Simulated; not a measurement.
# Ni2SnCu, a composed functional: a self-consistent calculation at fixed positions

Program: an electronic-structure code (development build), plane waves with its own PAW datasets. The cell is a known structure type with other elements put in, at an estimated volume. It was generated, and needn't be a real material.

## Input

Lengths are in Å, energies in eV and positions fractional. Keys for the starting density, mixing and convergence are left out.

```yaml
crystal:
  lattice:
    - [0.0, 2.99538824, 2.99538824]
    - [2.99538824, 0.0, 2.99538824]
    - [2.99538824, 2.99538824, 0.0]
  atoms:
    - { symbol: Ni, position: [0.25, 0.25, 0.25], spin: 2.0 }
    - { symbol: Ni, position: [0.75, 0.75, 0.75], spin: 2.0 }
    - { symbol: Sn, position: [0.5, 0.5, 0.5], spin: 0.0 }
    - { symbol: Cu, position: [0.0, 0.0, 0.0], spin: 1.0 }
kpoints:
  mp_grid: { grid: [5, 5, 5], shift: [0, 0, 0] }
magnetization:
  spin_polarized: true
scf:
  occupations: { method: fermi_dirac }
hamiltonian:
  pseudopotentials: { kind: paw }
  xc: { exchange: pbe, correlation: pbe, exx: { coeff: 0.361 } }
basis:
  ecutwfc: 420
```

## Result

- Free energy: -24328.3226 eV per cell, -6082.0806 eV per atom (its zero depends on the PAW datasets)
- Energy extrapolated to zero smearing: -24328.3194 eV per cell
- Valence electrons: 69
- k-points at the start of the run: 10
- Spin: collinear
- Total spin moment of the cell: about 1.9 μB

Electrons near each atom are the smooth valence density's integral over a sphere (radii in Å: Ni 1.38, Sn 1.40, Cu 1.40). The spheres may overlap, only waves up to 11 Å⁻¹ are summed, and the values aren't ionic charges. The spin moments are the program's own, from other spheres that don't overlap.

| Atom | Electrons | Spin moment, μB |
|---|---|---|
| Ni 1 | 17.78 | 0.97 |
| Ni 2 | 17.78 | 0.97 |
| Sn 3 | 12.63 | 0.00 |
| Cu 4 | 18.84 | 0.02 |

Long-wave Fourier components of the smooth valence density, as its integral over the cell times exp(-iG·r), in electrons:

| h k l | d, Å | Re | Im |
|---|---|---|---|
| 1 1 1 | 3.459 | 6.39 | -0.04 |
| 0 0 1 | 3.459 | 6.39 | 0.04 |
| 0 1 0 | 3.459 | 6.39 | -0.04 |
| 1 0 0 | 3.459 | 6.39 | -0.04 |
| 0 1 1 | 2.995 | -4.44 | 0.00 |
| 1 0 1 | 2.995 | -4.44 | 0.00 |
| 1 1 0 | 2.995 | -4.47 | 0.02 |
| 1 1 2 | 2.118 | 39.5 | 0.00 |
| 1 2 1 | 2.118 | 39.6 | -0.01 |
| 1 -1 0 | 2.118 | 39.5 | 0.00 |
| 2 1 1 | 2.118 | 39.6 | -0.01 |
| 0 1 -1 | 2.118 | 39.6 | -0.01 |
| 1 0 -1 | 2.118 | 39.6 | -0.01 |
| 0 1 2 | 1.806 | 6.01 | -0.15 |

This state isn't known to be the ground state.
